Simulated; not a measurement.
# Ba2WOsO6, PBE: a self-consistent calculation at fixed positions

Program: an electronic-structure code (development build), plane waves with its own PAW datasets. The cell is a known structure type with other elements put in, at an estimated volume. It was generated, and needn't be a real material.

## Input

Lengths are in Å, energies in eV and positions fractional. Keys for the starting density, mixing and convergence are left out.

```yaml
crystal:
  lattice:
    - [0.0, 4.052671, 4.052671]
    - [4.052671, 0.0, 4.052671]
    - [4.052671, 4.052671, 0.0]
  atoms:
    - { symbol: Ba, position: [0.25, 0.25, 0.25] }
    - { symbol: Ba, position: [0.75, 0.75, 0.75] }
    - { symbol: W, position: [0.0, 0.0, 0.0] }
    - { symbol: Os, position: [0.5, 0.5, 0.5] }
    - { symbol: O, position: [0.753, 0.247, 0.247] }
    - { symbol: O, position: [0.247, 0.753, 0.247] }
    - { symbol: O, position: [0.247, 0.753, 0.753] }
    - { symbol: O, position: [0.753, 0.247, 0.753] }
    - { symbol: O, position: [0.247, 0.247, 0.753] }
    - { symbol: O, position: [0.753, 0.753, 0.247] }
kpoints:
  mp_grid: { grid: [4, 4, 4], shift: [0.0, 0.0, 0.0] }
magnetization:
  spin_polarized: false
scf:
  occupations: { method: fermi_dirac }
  lower_state_search: "off"
hamiltonian:
  pseudopotentials: { kind: paw }
  xc: pbe
basis:
  ecutwfc: 420
```

## Result

- Free energy: -37079.2382 eV per cell, -3707.9238 eV per atom (its zero depends on the PAW datasets)
- Energy extrapolated to zero smearing: -37079.2017 eV per cell
- Valence electrons: 86
- k-points at the start of the run: 8
- Spin: not polarised

Electrons near each atom are the smooth valence density's integral over a sphere (radii in Å: Ba 1.40, W 1.40, Os 1.40, O 0.95). The spheres may overlap, only waves up to 11 Å⁻¹ are summed, and the values aren't ionic charges.

| Atom | Electrons |
|---|---|
| Ba 1 | 7.43 |
| Ba 2 | 7.43 |
| W 3 | 12.96 |
| Os 4 | 15.19 |
| O 5 | 5.74 |
| O 6 | 5.74 |
| O 7 | 5.74 |
| O 8 | 5.74 |
| O 9 | 5.74 |
| O 10 | 5.74 |

Long-wave Fourier components of the smooth valence density, as its integral over the cell times exp(-iG·r), in electrons:

| h k l | d, Å | Re | Im |
|---|---|---|---|
| 0 0 1 | 4.680 | -1.48 | 0.00 |
| 0 1 0 | 4.680 | -1.48 | 0.00 |
| 1 0 0 | 4.680 | -1.48 | 0.00 |
| 1 1 1 | 4.680 | -1.48 | 0.00 |
| 0 1 1 | 4.053 | 20.4 | 0.00 |
| 1 0 1 | 4.053 | 20.4 | 0.00 |
| 1 1 0 | 4.053 | 20.4 | 0.00 |
| 0 1 -1 | 2.866 | 13.0 | 0.00 |
| 1 0 -1 | 2.866 | 13.0 | 0.00 |
| 1 1 2 | 2.866 | 13.0 | 0.00 |
| 1 2 1 | 2.866 | 13.0 | 0.00 |
| 1 -1 0 | 2.866 | 13.0 | 0.00 |
| 2 1 1 | 2.866 | 13.0 | 0.00 |
| 0 1 2 | 2.444 | -1.75 | 0.00 |

This state isn't known to be the ground state.
